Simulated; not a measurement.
# F12Ba2Pb2, PBE: a self-consistent calculation at fixed positions

Program: an electronic-structure code (development build), plane waves with its own PAW datasets. The cell is a slab in vacuum. It was generated, and needn't be a real material.

## Input

Lengths are in Å, energies in eV and positions fractional. Keys for the starting density, mixing and convergence are left out.

```yaml
crystal:
  lattice:
    - [4.790217, 0.0, 0.0]
    - [-0.701557, -4.943925, 0.0]
    - [0.0, 0.0, 25.71564023]
  atoms:
    - { symbol: F, position: [0.279714, 0.252468, 0.33053814] }
    - { symbol: F, position: [0.101809, 0.084995, 0.50136476] }
    - { symbol: F, position: [0.235381, 0.788345, 0.39793886] }
    - { symbol: F, position: [0.059559, 0.62024, 0.58103226] }
    - { symbol: F, position: [0.765153, 0.200185, 0.38697054] }
    - { symbol: F, position: [0.629395, 0.024148, 0.57765037] }
    - { symbol: F, position: [0.670366, 0.685696, 0.36927472] }
    - { symbol: F, position: [0.504182, 0.512791, 0.55608353] }
    - { symbol: F, position: [0.009349, 0.604108, 0.4914549] }
    - { symbol: F, position: [0.834264, 0.417633, 0.66703445] }
    - { symbol: F, position: [0.578764, 0.010104, 0.48926752] }
    - { symbol: F, position: [0.508953, 0.835553, 0.66946186] }
    - { symbol: Ba, position: [0.400588, 0.465421, 0.43818043] }
    - { symbol: Ba, position: [0.279996, 0.247005, 0.62503669] }
    - { symbol: Pb, position: [0.957052, 0.940436, 0.3541277] }
    - { symbol: Pb, position: [0.835897, 0.809234, 0.53582355] }
kpoints:
  mp_grid: { grid: [4, 4, 1], shift: [0.5, 0.5, 0.0] }
magnetization:
  spin_polarized: false
scf:
  occupations: { method: fermi_dirac }
  lower_state_search: "off"
hamiltonian:
  pseudopotentials: { kind: paw }
  xc: pbe
efield:
  axis: 3
  dipole_correction: true
  amplitude: 0.167
basis:
  ecutwfc: 420
```

## Result

- Free energy: -45409.9301 eV per cell, -2838.1206 eV per atom (its zero depends on the PAW datasets)
- Energy extrapolated to zero smearing: -45409.7457 eV per cell
- Valence electrons: 132
- k-points at the start of the run: 8
- Spin: not polarised

Electrons near each atom are the smooth valence density's integral over a sphere (radii in Å: F 0.96, Ba 1.40, Pb 1.40). The spheres may overlap, only waves up to 11 Å⁻¹ are summed, and the values aren't ionic charges.

| Atom | Electrons |
|---|---|
| F 1 | 6.63 |
| F 2 | 6.77 |
| F 3 | 6.82 |
| F 4 | 6.79 |
| F 5 | 6.79 |
| F 6 | 6.79 |
| F 7 | 6.88 |
| F 8 | 6.75 |
| F 9 | 6.87 |
| F 10 | 6.52 |
| F 11 | 6.72 |
| F 12 | 6.48 |
| Ba 13 | 7.49 |
| Ba 14 | 7.37 |
| Pb 15 | 12.91 |
| Pb 16 | 13.19 |

Long-wave Fourier components of the smooth valence density, as the integral over the cell of the density times exp(-iG·r), in electrons:

| h k l | d, Å | Re | Im |
|---|---|---|---|
| 0 0 1 | 25.716 | -104 | -4.11 |
| 0 0 2 | 12.858 | 40.3 | 4.15 |
| 0 0 3 | 8.572 | 11.5 | 1.99 |
| 0 0 4 | 6.429 | -22.6 | -12.8 |
| 0 0 5 | 5.143 | 1.56 | 23.0 |
| 0 1 0 | 4.944 | 8.18 | 11.9 |
| 0 1 1 | 4.855 | -6.86 | -20.4 |
| 0 1 -1 | 4.855 | -5.43 | -3.68 |
| 1 0 0 | 4.743 | 3.72 | 8.48 |
| 1 0 1 | 4.664 | -7.74 | -14.2 |
| 1 0 -1 | 4.664 | 0.57 | -0.07 |
| 0 1 2 | 4.615 | 1.76 | 20.7 |
| 0 1 -2 | 4.615 | 1.86 | 2.08 |
| 1 0 2 | 4.450 | 7.20 | 11.0 |

This state isn't known to be the ground state.
